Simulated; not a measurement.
# Bi4IO4LuSb4Nd2, PBE: a self-consistent calculation at fixed positions

Program: an electronic-structure code (development build), plane waves with its own PAW datasets. The cell is a stack of two films. It was generated, and needn't be a real material.

## Input

Lengths are in Å, energies in eV and positions fractional. Keys for the starting density, mixing and convergence are left out.

```yaml
crystal:
  lattice:
    - [4.068326, 0.048179, 0.040449]
    - [0.116051, 9.907284, -0.005569]
    - [0.08532, -0.004877, 8.708778]
  atoms:
    - { symbol: Bi, position: [0.186039, 0.11266, 0.097158] }
    - { symbol: Bi, position: [0.168615, 0.631491, 0.095125] }
    - { symbol: I, position: [0.683931, 0.864425, 0.275284] }
    - { symbol: O, position: [0.665764, 0.238971, 0.099754] }
    - { symbol: O, position: [0.193105, 0.234532, 0.278727] }
    - { symbol: O, position: [0.687403, 0.515505, 0.0927] }
    - { symbol: O, position: [0.180592, 0.512533, 0.288158] }
    - { symbol: Lu, position: [0.668059, 0.379048, 0.283008] }
    - { symbol: Sb, position: [0.360357, 0.85461, 0.839685] }
    - { symbol: Sb, position: [0.835762, 0.542878, 0.548456] }
    - { symbol: Bi, position: [0.341341, 0.199359, 0.555559] }
    - { symbol: Bi, position: [0.862022, 0.200926, 0.854815] }
    - { symbol: Nd, position: [0.353556, 0.444679, 0.841913] }
    - { symbol: Nd, position: [0.852208, 0.952237, 0.559297] }
    - { symbol: Sb, position: [0.329668, 0.694454, 0.554604] }
    - { symbol: Sb, position: [0.845645, 0.702484, 0.860257] }
kpoints:
  mp_grid: { grid: [5, 2, 2], shift: [0.0, 0.0, 0.0] }
magnetization:
  spin_polarized: false
scf:
  occupations: { method: fermi_dirac }
  lower_state_search: "off"
hamiltonian:
  pseudopotentials: { kind: paw }
  xc: pbe
basis:
  ecutwfc: 420
```

## Result

- Free energy: -114694.0533 eV per cell, -7168.3783 eV per atom (its zero depends on the PAW datasets)
- Energy extrapolated to zero smearing: -114693.4232 eV per cell
- Valence electrons: 214
- k-points at the start of the run: 12
- Spin: not polarised

Electrons near each atom are the smooth valence density's integral over a sphere (radii in Å: Bi 1.40, I 1.40, O 0.95, Lu 1.40, Sb 1.40, Nd 1.40). The spheres may overlap, only waves up to 11 Å⁻¹ are summed, and the values aren't ionic charges.

| Atom | Electrons |
|---|---|
| Bi 1 | 13.00 |
| Bi 2 | 13.13 |
| I 3 | 15.21 |
| O 4 | 5.68 |
| O 5 | 5.69 |
| O 6 | 5.66 |
| O 7 | 5.67 |
| Lu 8 | 23.04 |
| Sb 9 | 13.40 |
| Sb 10 | 13.39 |
| Bi 11 | 12.90 |
| Bi 12 | 13.06 |
| Nd 13 | 11.63 |
| Nd 14 | 11.68 |
| Sb 15 | 13.42 |
| Sb 16 | 13.60 |

Long-wave Fourier components of the smooth valence density, as its integral over the cell times exp(-iG·r), in electrons:

| h k l | d, Å | Re | Im |
|---|---|---|---|
| 0 1 0 | 9.905 | -21.5 | 0.66 |
| 0 0 1 | 8.707 | 2.88 | -10.3 |
| 0 1 -1 | 6.545 | 19.3 | -14.9 |
| 0 1 1 | 6.535 | -19.5 | 7.90 |
| 0 2 0 | 4.953 | -14.2 | -1.83 |
| 0 0 2 | 4.354 | -9.64 | 0.20 |
| 0 2 -1 | 4.308 | -26.4 | 0.24 |
| 0 2 1 | 4.302 | 9.18 | -20.1 |
| 1 0 0 | 4.067 | -5.86 | 9.80 |
| 0 1 -2 | 3.988 | 6.80 | 13.1 |
| 0 1 2 | 3.984 | 3.54 | 6.93 |
| 1 1 0 | 3.794 | 6.42 | -2.91 |
| 1 -1 0 | 3.731 | 0.80 | -10.9 |
| 1 0 1 | 3.713 | 20.4 | 1.18 |

This state isn't known to be the ground state.
